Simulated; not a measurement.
# Cs2S3Ta, a composed functional: a self-consistent calculation at fixed positions

Program: an electronic-structure code (development build), plane waves with its own PAW datasets. The system is an isolated atom, molecule or cluster in a periodic box.

## Input

Lengths are in Å, energies in eV and positions fractional. Keys for the starting density, mixing and convergence are left out.

```yaml
crystal:
  lattice:
    - [23.283409, 0.0, 0.0]
    - [0.0, 23.283409, 0.0]
    - [0.0, 0.0, 23.283409]
  atoms:
    - { symbol: Cs, position: [0.5, 0.5, 0.5] }
    - { symbol: Cs, position: [0.37023539, 0.5, 0.652193911] }
    - { symbol: S, position: [0.555357583, 0.441345858, 0.366755514] }
    - { symbol: Ta, position: [0.5, 0.5, 0.308902589] }
    - { symbol: S, position: [0.444642417, 0.558654142, 0.366755514] }
    - { symbol: S, position: [0.555357583, 0.558654142, 0.251049665] }
kpoints:
  mp_grid: { grid: [1, 1, 1], shift: [0.0, 0.0, 0.0] }
magnetization:
  spin_polarized: true
scf:
  occupations: { method: cold, width: 0.0365 }
hamiltonian:
  pseudopotentials: { kind: paw }
  xc: { exchange: pbe, correlation: pbe }
basis:
  ecutwfc: 420
```

## Result

- Free energy: -23980.8809 eV per cell, -3996.8135 eV per atom (its zero depends on the PAW datasets)
- Energy extrapolated to zero smearing: -23980.8750 eV per cell
- Valence electrons: 49
- k-points at the start of the run: 1
- Spin: collinear, with every site's spin moment under 0.01 μB

Electrons near each atom are the smooth valence density's integral over a sphere (radii in Å: Cs 1.40, S 1.32, Ta 1.40). The spheres may overlap, only waves up to 11 Å⁻¹ are summed, and the values aren't ionic charges.

| Atom | Electrons |
|---|---|
| Cs 1 | 6.66 |
| Cs 2 | 6.65 |
| S 3 | 5.27 |
| Ta 4 | 11.16 |
| S 5 | 5.27 |
| S 6 | 5.23 |

Long-wave Fourier components of the smooth valence density, as its integral over the cell times exp(-iG·r), in electrons:

| h k l | d, Å | Re | Im |
|---|---|---|---|
| 0 0 1 | 23.283 | -26.3 | -20.3 |
| 0 1 0 | 23.283 | -46.9 | 2.28 |
| 1 0 0 | 23.283 | -44.4 | -4.01 |
| 0 1 1 | 16.464 | 27.5 | 19.0 |
| 0 1 -1 | 16.464 | 23.0 | -19.0 |
| 1 0 1 | 16.464 | 30.9 | 24.7 |
| 1 0 -1 | 16.464 | 16.8 | -17.7 |
| 1 1 0 | 16.464 | 43.3 | 1.93 |
| 1 -1 0 | 16.464 | 41.7 | 6.17 |
| 1 1 1 | 13.443 | -32.8 | -23.8 |
| 1 1 -1 | 13.443 | -15.0 | 16.9 |
| 1 -1 1 | 13.443 | -26.6 | -23.0 |
| 1 -1 -1 | 13.443 | -17.2 | 16.2 |
| 0 0 2 | 11.642 | -10.8 | 12.7 |

This state isn't known to be the ground state.
